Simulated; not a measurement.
# Cd2Cl4, PBE: a self-consistent calculation at fixed positions

Program: an electronic-structure code (development build), plane waves with its own PAW datasets. The cell is a known structure type with other elements put in, at an estimated volume, with no exact symmetry. It was generated, and needn't be a real material.

## Input

Lengths are in Å, energies in eV and positions fractional. Keys for the starting density, mixing and convergence are left out.

```yaml
crystal:
  lattice:
    - [6.01767809, 3.45058525, -0.01707735]
    - [-1.98219454, 3.40953837, -0.00333152]
    - [1.99550239, 1.13838132, 6.06521364]
  atoms:
    - { symbol: Cd, position: [0.980397, 0.963201, 0.016664] }
    - { symbol: Cd, position: [0.509285, 0.531311, 0.995701] }
    - { symbol: Cl, position: [0.243566, 0.511249, 0.739943] }
    - { symbol: Cl, position: [0.731873, 0.021929, 0.815588] }
    - { symbol: Cl, position: [0.230356, 0.939969, 0.255317] }
    - { symbol: Cl, position: [0.700422, 0.500821, 0.279415] }
kpoints:
  mp_grid: { grid: [3, 5, 3], shift: [0.5, 0.0, 0.0] }
magnetization:
  spin_polarized: false
scf:
  occupations: { method: fermi_dirac }
  lower_state_search: "off"
hamiltonian:
  pseudopotentials: { kind: paw }
  xc: pbe
basis:
  ecutwfc: 420
```

## Result

- Free energy: -20832.9394 eV per cell, -3472.1566 eV per atom (its zero depends on the PAW datasets)
- Energy extrapolated to zero smearing: -20832.9394 eV per cell
- Valence electrons: 68
- k-points at the start of the run: 23
- Spin: not polarised

Electrons near each atom are the smooth valence density's integral over a sphere (radii in Å: Cd 1.40, Cl 1.28). The spheres may overlap, only waves up to 11 Å⁻¹ are summed, and the values aren't ionic charges.

| Atom | Electrons |
|---|---|
| Cd 1 | 18.48 |
| Cd 2 | 18.57 |
| Cl 3 | 6.13 |
| Cl 4 | 6.26 |
| Cl 5 | 6.15 |
| Cl 6 | 6.16 |

Long-wave Fourier components of the smooth valence density, as its integral over the cell times exp(-iG·r), in electrons:

| h k l | d, Å | Re | Im |
|---|---|---|---|
| 1 0 0 | 6.493 | -1.67 | 2.88 |
| 0 0 1 | 6.071 | 36.0 | -1.86 |
| 1 0 1 | 5.505 | 0.28 | 3.36 |
| 0 1 0 | 3.944 | -0.50 | 8.07 |
| 1 0 -1 | 3.815 | -0.58 | 5.66 |
| 2 0 1 | 3.404 | 25.8 | 0.38 |
| 1 -1 0 | 3.378 | 27.3 | 0.61 |
| 1 1 0 | 3.363 | 30.7 | 2.04 |
| 0 1 -1 | 3.310 | 0.26 | 7.71 |
| 0 1 1 | 3.305 | 4.21 | 3.80 |
| 2 0 0 | 3.247 | 13.0 | -2.66 |
| 1 0 2 | 3.218 | -3.61 | -0.20 |
| 1 -1 1 | 3.215 | 12.4 | -0.12 |
| 1 1 1 | 3.197 | 12.7 | -0.41 |

This state isn't known to be the ground state.
